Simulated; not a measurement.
# SbK4As2, r2SCAN: a self-consistent calculation at fixed positions

Program: an electronic-structure code (development build), plane waves with its own PAW datasets. The cell is a known structure type with other elements put in, at an estimated volume. It was generated, and needn't be a real material.

## Input

Lengths are in Å, energies in eV and positions fractional. Keys for the starting density, mixing and convergence are left out.

```yaml
crystal:
  lattice:
    - [2.979218, 5.160157, 0.0]
    - [-2.979218, 5.160157, 0.0]
    - [0.0, -3.440101, 9.020465]
  atoms:
    - { symbol: Sb, position: [0.0, 0.0, 0.0] }
    - { symbol: K, position: [0.37615, 0.37615, 0.12845] }
    - { symbol: K, position: [0.62385, 0.62385, 0.87155] }
    - { symbol: As, position: [0.07985, 0.07985, 0.23955] }
    - { symbol: As, position: [0.92015, 0.92015, 0.76045] }
    - { symbol: K, position: [0.20833, 0.20833, 0.62499] }
    - { symbol: K, position: [0.79167, 0.79167, 0.37501] }
kpoints:
  mp_grid: { grid: [4, 4, 2], shift: [0.5, 0.5, 0.5] }
magnetization:
  spin_polarized: false
scf:
  occupations: { method: methfessel_paxton, width: 0.0109 }
  lower_state_search: "off"
hamiltonian:
  pseudopotentials: { kind: paw }
  xc: r2scan
basis:
  ecutwfc: 500
```

## Result

- Free energy: -22397.3582 eV per cell, -3199.6226 eV per atom (its zero depends on the PAW datasets)
- Energy extrapolated to zero smearing: -22397.3581 eV per cell
- Valence electrons: 81
- k-points at the start of the run: 10
- Spin: not polarised

Electrons near each atom are the smooth valence density's integral over a sphere (radii in Å: Sb 1.40, K 1.40, As 1.40). The spheres may overlap, only waves up to 11 Å⁻¹ are summed, and the values aren't ionic charges.

| Atom | Electrons |
|---|---|
| Sb 1 | 13.74 |
| K 2 | 7.83 |
| K 3 | 7.83 |
| As 4 | 14.32 |
| As 5 | 14.32 |
| K 6 | 7.81 |
| K 7 | 7.81 |

Long-wave Fourier components of the smooth valence density, as its integral over the cell times exp(-iG·r), in electrons:

| h k l | d, Å | Re | Im |
|---|---|---|---|
| 0 0 1 | 9.021 | 15.5 | 0.00 |
| 1 0 0 | 5.069 | 28.6 | 0.00 |
| 0 1 0 | 5.069 | 28.6 | 0.00 |
| 1 1 -1 | 5.069 | 28.6 | 0.00 |
| 1 0 -1 | 4.821 | 14.1 | 0.00 |
| 1 1 0 | 4.821 | 14.1 | 0.00 |
| 0 1 -1 | 4.821 | 14.1 | 0.00 |
| 0 0 2 | 4.510 | -13.8 | 0.00 |
| 0 1 1 | 4.103 | -5.47 | 0.00 |
| 1 0 1 | 4.103 | -5.47 | 0.00 |
| 1 1 -2 | 4.103 | -5.47 | 0.00 |
| 1 0 -2 | 3.735 | 12.0 | 0.00 |
| 1 1 1 | 3.735 | 12.0 | 0.00 |
| 0 1 -2 | 3.735 | 12.0 | 0.00 |

This state isn't known to be the ground state.
